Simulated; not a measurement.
# Si2Y2Au2Cl, r2SCAN with spin-orbit coupling: a self-consistent calculation at fixed positions

Program: an electronic-structure code (development build), plane waves with its own PAW datasets. The cell is a crystal's, with a point defect. It was generated, and needn't be a real material.

## Input

Lengths are in Å, energies in eV and positions fractional. Keys for the starting density, mixing and convergence are left out.

```yaml
crystal:
  lattice:
    - [4.512159, 0.014135, -0.06895]
    - [-2.243838, 3.773556, 0.018412]
    - [-0.121337, -0.03264, 8.180071]
  atoms:
    - { symbol: Si, position: [0.327617, 0.661383, 0.773808] }
    - { symbol: Si, position: [0.656915, 0.29473, 0.278487] }
    - { symbol: "Y", position: [0.008381, 0.014617, 0.996987] }
    - { symbol: "Y", position: [0.006528, 0.004472, 0.499494] }
    - { symbol: Au, position: [0.330351, 0.652819, 0.230148] }
    - { symbol: Au, position: [0.68082, 0.345815, 0.742647] }
    - { symbol: Cl, position: [0.837764, 0.394783, 0.089576] }
kpoints:
  mp_grid: { grid: [5, 5, 3], shift: [0.0, 0.0, 0.0] }
magnetization:
  noncollinear: true
  spin_orbit: true
scf:
  occupations: { method: fermi_dirac }
hamiltonian:
  pseudopotentials: { kind: paw_fr }
  xc: r2scan
basis:
  ecutwfc: 500
```

## Result

- Free energy: -36347.8488 eV per cell, -5192.5498 eV per atom (its zero depends on the PAW datasets)
- Energy extrapolated to zero smearing: -36347.8052 eV per cell
- Valence electrons: 75
- k-points at the start of the run: 38
- Spin: spinor wavefunctions, with every site's spin moment under 0.01 μB

Electrons near each atom are the smooth valence density's integral over a sphere (radii in Å: Si 1.40, Y 1.40, Au 1.40, Cl 1.28). The spheres may overlap, only waves up to 11 Å⁻¹ are summed, and the values aren't ionic charges.

| Atom | Electrons |
|---|---|
| Si 1 | 3.32 |
| Si 2 | 4.60 |
| Y 3 | 9.07 |
| Y 4 | 8.69 |
| Au 5 | 18.23 |
| Au 6 | 18.00 |
| Cl 7 | 7.17 |

Long-wave Fourier components of the smooth valence density, as its integral over the cell times exp(-iG·r), in electrons:

| h k l | d, Å | Re | Im |
|---|---|---|---|
| 0 0 1 | 8.177 | 6.60 | -3.02 |
| 0 0 2 | 4.088 | -16.3 | -7.48 |
| 1 0 0 | 3.884 | 1.01 | 3.63 |
| 1 -1 0 | 3.863 | -6.39 | -0.60 |
| 0 1 0 | 3.780 | -7.73 | -3.76 |
| 1 0 -1 | 3.550 | 20.4 | 0.59 |
| 1 -1 -1 | 3.522 | -23.4 | 0.21 |
| 1 0 1 | 3.468 | -17.4 | 0.29 |
| 1 -1 1 | 3.464 | 16.3 | 2.95 |
| 0 1 -1 | 3.442 | -20.6 | -1.56 |
| 0 1 1 | 3.421 | 14.0 | 1.24 |
| 1 0 -2 | 2.859 | 20.4 | -0.03 |
| 1 -1 -2 | 2.839 | 19.2 | -4.75 |
| 0 1 -2 | 2.787 | 21.5 | -5.22 |

This state isn't known to be the ground state.
